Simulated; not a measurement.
# Hg4Se4, PBE: a self-consistent calculation at fixed positions

Program: an electronic-structure code (development build), plane waves with its own PAW datasets. The cell is a known structure type with other elements put in, at an estimated volume. It was generated, and needn't be a real material.

## Input

Lengths are in Å, energies in eV and positions fractional. Keys for the starting density, mixing and convergence are left out.

```yaml
crystal:
  lattice:
    - [2.153876, 3.730622, 0.0]
    - [-2.153876, 3.730622, 0.0]
    - [0.0, 0.0, 14.073047]
  atoms:
    - { symbol: Hg, position: [0.0, 0.0, 0.0] }
    - { symbol: Hg, position: [0.0, 0.0, 0.5] }
    - { symbol: Hg, position: [0.33333, 0.33334, 0.25] }
    - { symbol: Hg, position: [0.66666, 0.66667, 0.75] }
    - { symbol: Se, position: [0.0, 0.0, 0.1875] }
    - { symbol: Se, position: [0.0, 0.0, 0.6875] }
    - { symbol: Se, position: [0.33333, 0.33334, 0.4375] }
    - { symbol: Se, position: [0.66666, 0.66667, 0.9375] }
kpoints:
  mp_grid: { grid: [5, 5, 2], shift: [0.0, 0.0, 0.0] }
magnetization:
  spin_polarized: false
scf:
  occupations: { method: fermi_dirac }
  lower_state_search: "off"
hamiltonian:
  pseudopotentials: { kind: paw }
  xc: pbe
basis:
  ecutwfc: 420
```

## Result

- Free energy: -77131.5440 eV per cell, -9641.4430 eV per atom (its zero depends on the PAW datasets)
- Energy extrapolated to zero smearing: -77131.5374 eV per cell
- Valence electrons: 144
- k-points at the start of the run: 10
- Spin: not polarised

Electrons near each atom are the smooth valence density's integral over a sphere (radii in Å: Hg 1.40, Se 1.40). The spheres may overlap, only waves up to 11 Å⁻¹ are summed, and the values aren't ionic charges.

| Atom | Electrons |
|---|---|
| Hg 1 | 18.63 |
| Hg 2 | 18.63 |
| Hg 3 | 18.63 |
| Hg 4 | 18.63 |
| Se 5 | 15.06 |
| Se 6 | 15.06 |
| Se 7 | 15.04 |
| Se 8 | 15.04 |

Long-wave Fourier components of the smooth valence density, as its integral over the cell times exp(-iG·r), in electrons:

| h k l | d, Å | Re | Im |
|---|---|---|---|
| 0 1 0 | 3.731 | 26.8 | 0.00 |
| 1 0 0 | 3.731 | 26.8 | 0.00 |
| 1 1 0 | 3.731 | 26.8 | 0.00 |
| 0 1 1 | 3.606 | -32.7 | 19.3 |
| 0 1 -1 | 3.606 | 32.7 | 19.3 |
| 1 0 1 | 3.606 | -32.7 | 19.3 |
| 1 0 -1 | 3.606 | 32.7 | 19.3 |
| 1 1 1 | 3.606 | 32.7 | -19.3 |
| 1 1 -1 | 3.606 | -32.7 | -19.3 |
| 0 0 4 | 3.518 | 56.0 | 47.7 |
| 0 1 2 | 3.296 | 15.8 | -24.4 |
| 0 1 -2 | 3.296 | 15.8 | 24.4 |
| 1 0 2 | 3.296 | 15.8 | -24.4 |
| 1 0 -2 | 3.296 | 15.8 | 24.4 |

This state isn't known to be the ground state.
